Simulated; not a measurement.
# Sr4Tl4Al2O4H2, a composed functional: a self-consistent calculation at fixed positions

Program: an electronic-structure code (development build), plane waves with its own PAW datasets. The cell is a stack of two films. It was generated, and needn't be a real material.

## Input

Lengths are in Å, energies in eV and positions fractional. Keys for the starting density, mixing and convergence are left out.

```yaml
crystal:
  lattice:
    - [5.282095, -0.044236, 0.044854]
    - [-0.035072, 4.130564, -0.011791]
    - [0.133759, -0.044351, 15.67182]
  atoms:
    - { symbol: Sr, position: [0.477466, 0.62613, 0.09717] }
    - { symbol: Sr, position: [0.973163, 0.620617, 0.292271] }
    - { symbol: Sr, position: [0.474241, 0.620895, 0.491063] }
    - { symbol: Sr, position: [0.974657, 0.623484, 0.686584] }
    - { symbol: Tl, position: [0.975364, 0.128037, 0.099946] }
    - { symbol: Tl, position: [0.466898, 0.11149, 0.293999] }
    - { symbol: Tl, position: [0.977918, 0.122571, 0.48894] }
    - { symbol: Tl, position: [0.478465, 0.126017, 0.682143] }
    - { symbol: Al, position: [0.582159, 0.018254, 0.941014] }
    - { symbol: Al, position: [0.0823, 0.446216, 0.85339] }
    - { symbol: O, position: [0.927865, 0.220707, 0.938687] }
    - { symbol: O, position: [0.421639, 0.234428, 0.857496] }
    - { symbol: O, position: [0.225432, 0.723939, 0.938832] }
    - { symbol: O, position: [0.726187, 0.727265, 0.856511] }
    - { symbol: H, position: [0.087329, 0.915582, 0.939764] }
    - { symbol: H, position: [0.594524, 0.530734, 0.855202] }
kpoints:
  mp_grid: { grid: [4, 4, 2], shift: [0.0, 0.0, 0.5] }
magnetization:
  spin_polarized: false
scf:
  occupations: { method: fermi_dirac }
  lower_state_search: "off"
hamiltonian:
  pseudopotentials: { kind: paw }
  xc: { exchange: r2scan, correlation: pbesol }
basis:
  ecutwfc: 500
```

## Result

- Free energy: -63540.3502 eV per cell, -3971.2719 eV per atom (its zero depends on the PAW datasets)
- Energy extrapolated to zero smearing: -63540.2289 eV per cell
- Valence electrons: 124
- k-points at the start of the run: 16
- Spin: not polarised

Electrons near each atom are the smooth valence density's integral over a sphere (radii in Å: Sr 1.40, Tl 1.40, Al 1.40, O 0.95, H 0.66). The spheres may overlap, only waves up to 11 Å⁻¹ are summed, and the values aren't ionic charges.

| Atom | Electrons |
|---|---|
| Sr 1 | 8.05 |
| Sr 2 | 8.03 |
| Sr 3 | 8.02 |
| Sr 4 | 8.08 |
| Tl 5 | 11.28 |
| Tl 6 | 11.34 |
| Tl 7 | 11.34 |
| Tl 8 | 11.27 |
| Al 9 | 2.77 |
| Al 10 | 2.81 |
| O 11 | 5.78 |
| O 12 | 5.76 |
| O 13 | 5.83 |
| O 14 | 5.83 |
| H 15 | 0.85 |
| H 16 | 0.90 |

Long-wave Fourier components of the smooth valence density, as its integral over the cell times exp(-iG·r), in electrons:

| h k l | d, Å | Re | Im |
|---|---|---|---|
| 0 0 1 | 15.670 | 5.27 | 2.76 |
| 0 0 2 | 7.835 | 2.93 | 3.80 |
| 1 0 0 | 5.281 | 0.17 | -0.52 |
| 0 0 3 | 5.223 | 0.38 | 4.35 |
| 1 0 1 | 5.030 | 1.87 | -4.22 |
| 1 0 -1 | 4.979 | 4.34 | 3.51 |
| 1 0 2 | 4.414 | 12.6 | -3.96 |
| 1 0 -2 | 4.345 | 12.3 | 1.47 |
| 0 1 0 | 4.130 | 8.37 | -8.17 |
| 0 1 -1 | 3.999 | -0.63 | 4.76 |
| 0 1 1 | 3.988 | -2.64 | -1.09 |
| 0 0 4 | 3.917 | -2.27 | 2.94 |
| 1 0 3 | 3.745 | 0.34 | -6.76 |
| 1 0 -3 | 3.683 | -4.54 | -2.63 |

This state isn't known to be the ground state.
